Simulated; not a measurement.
# F3KMn, ωPBEh: a self-consistent calculation at fixed positions

Program: an electronic-structure code (development build), plane waves with its own PAW datasets. The cell is strained, with displaced atoms. It was generated, and needn't be a real material.

## Input

Lengths are in Å, energies in eV and positions fractional. Keys for the starting density, mixing and convergence are left out.

```yaml
crystal:
  lattice:
    - [4.293428, 0.108472, 0.068434]
    - [0.108472, 4.215325, -0.024787]
    - [0.068434, -0.024787, 4.296012]
  atoms:
    - { symbol: F, position: [0.476995, 0.983701, 0.02173], spin: 0.0 }
    - { symbol: F, position: [0.062112, 0.501176, 0.928358], spin: 0.0 }
    - { symbol: F, position: [0.036512, 0.967617, 0.532969], spin: 0.0 }
    - { symbol: K, position: [0.501276, 0.528789, 0.510786], spin: 0.0 }
    - { symbol: Mn, position: [0.980001, 0.007876, 0.99142], spin: 4.5 }
kpoints:
  mp_grid: { grid: [3, 3, 3], shift: [0, 0, 0] }
magnetization:
  spin_polarized: true
scf:
  occupations: { method: fermi_dirac }
hamiltonian:
  pseudopotentials: { kind: paw }
  xc: wpbeh
basis:
  ecutwfc: 420
```

## Result

The hybrid ran on the mesh above. Its free energy and density were then corrected to a 4×4×4 mesh, by adding the change that a PBE run showed between the two meshes.

- Free energy: -7869.3515 eV per cell, -1573.8703 eV per atom (its zero depends on the PAW datasets)
- Valence electrons: 45
- k-points at the start of the run: 14
- Spin: collinear
- Total spin moment of the cell: about 5.0 μB

Electrons near each atom are the smooth valence density's integral over a sphere (radii in Å: F 0.96, K 1.40, Mn 1.40). The spheres may overlap, only waves up to 11 Å⁻¹ are summed, and the values aren't ionic charges. The spin moments are the program's own, from other spheres that don't overlap.

| Atom | Electrons | Spin moment, μB |
|---|---|---|
| F 1 | 6.74 | 0.05 |
| F 2 | 6.75 | 0.06 |
| F 3 | 6.76 | 0.06 |
| K 4 | 7.82 | 0.00 |
| Mn 5 | 14.04 | 4.12 |

Long-wave Fourier components of the smooth valence density, as its integral over the cell times exp(-iG·r), in electrons:

| h k l | d, Å | Re | Im |
|---|---|---|---|
| 0 0 1 | 4.294 | 11.4 | 4.33 |
| 1 0 0 | 4.287 | 11.3 | -3.26 |
| 0 1 0 | 4.211 | 11.8 | 2.56 |
| 1 1 0 | 3.084 | 10.5 | 0.49 |
| 1 0 1 | 3.084 | 10.3 | 4.18 |
| 0 1 -1 | 3.026 | 10.6 | -0.08 |
| 0 1 1 | 2.987 | 10.1 | -3.75 |
| 1 0 -1 | 2.986 | 8.11 | -4.53 |
| 1 -1 0 | 2.930 | 9.32 | 2.16 |
| 1 1 1 | 2.522 | -9.63 | 2.62 |
| 1 1 -1 | 2.489 | -7.61 | 1.69 |
| 1 -1 1 | 2.456 | -8.81 | 4.71 |
| 1 -1 -1 | 2.386 | -7.49 | 3.92 |
| 0 0 2 | 2.147 | 22.3 | 0.89 |

This state isn't known to be the ground state.
